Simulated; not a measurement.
# YAu, ωPBEh: a self-consistent calculation at fixed positions

Program: an electronic-structure code (development build), plane waves with its own PAW datasets. The cell is a known structure type with other elements put in, then strained and with its atoms displaced. It was generated, and needn't be a real material.

## Input

Lengths are in Å, energies in eV and positions fractional. Keys for the starting density, mixing and convergence are left out.

```yaml
crystal:
  lattice:
    - [-0.103433, 2.876657, 2.713625]
    - [2.779762, -0.158725, 2.768916]
    - [2.655316, 2.807503, -0.034279]
  atoms:
    - { symbol: "Y", position: [0.023691, 0.023481, 0.968948] }
    - { symbol: Au, position: [0.479352, 0.528772, 0.488471] }
kpoints:
  mp_grid: { grid: [4, 3, 4], shift: [0, 0, 0] }
magnetization:
  spin_polarized: false
scf:
  occupations: { method: methfessel_paxton, width: 0.0939 }
hamiltonian:
  pseudopotentials: { kind: paw }
  xc: wpbeh
basis:
  ecutwfc: 420
```

## Result

The hybrid ran on the mesh above. Its free energy and density were then corrected to a 6×5×6 mesh, by adding the change that a PBE run showed between the two meshes.

- Free energy: -16991.6924 eV per cell, -8495.8462 eV per atom (its zero depends on the PAW datasets)
- Valence electrons: 30
- k-points at the start of the run: 26
- Spin: not polarised

Electrons near each atom are the smooth valence density's integral over a sphere (radii in Å: Y 1.40, Au 1.40). The spheres may overlap, only waves up to 11 Å⁻¹ are summed, and the values aren't ionic charges.

| Atom | Electrons |
|---|---|
| Y 1 | 8.98 |
| Au 2 | 18.13 |

Long-wave Fourier components of the smooth valence density, as its integral over the cell times exp(-iG·r), in electrons:

| h k l | d, Å | Re | Im |
|---|---|---|---|
| 0 1 0 | 3.374 | -6.83 | 1.46 |
| 1 0 0 | 3.289 | -6.86 | -2.51 |
| 0 0 1 | 3.186 | -6.84 | 0.21 |
| 1 1 1 | 3.137 | -6.72 | -0.83 |
| 1 0 1 | 2.913 | 16.1 | 2.52 |
| 0 1 1 | 2.763 | 15.4 | -0.96 |
| 1 1 0 | 2.757 | 15.2 | -1.90 |
| 1 -1 0 | 2.090 | 10.3 | 2.31 |
| 0 1 -1 | 2.034 | 9.80 | -2.80 |
| 2 1 1 | 1.972 | 9.49 | 0.35 |
| 1 2 1 | 1.957 | 9.32 | -1.74 |
| 1 0 -1 | 1.946 | 9.23 | -0.51 |
| 1 1 2 | 1.929 | 9.20 | 0.86 |
| 1 -1 1 | 1.797 | -3.09 | -1.69 |

This state isn't known to be the ground state.
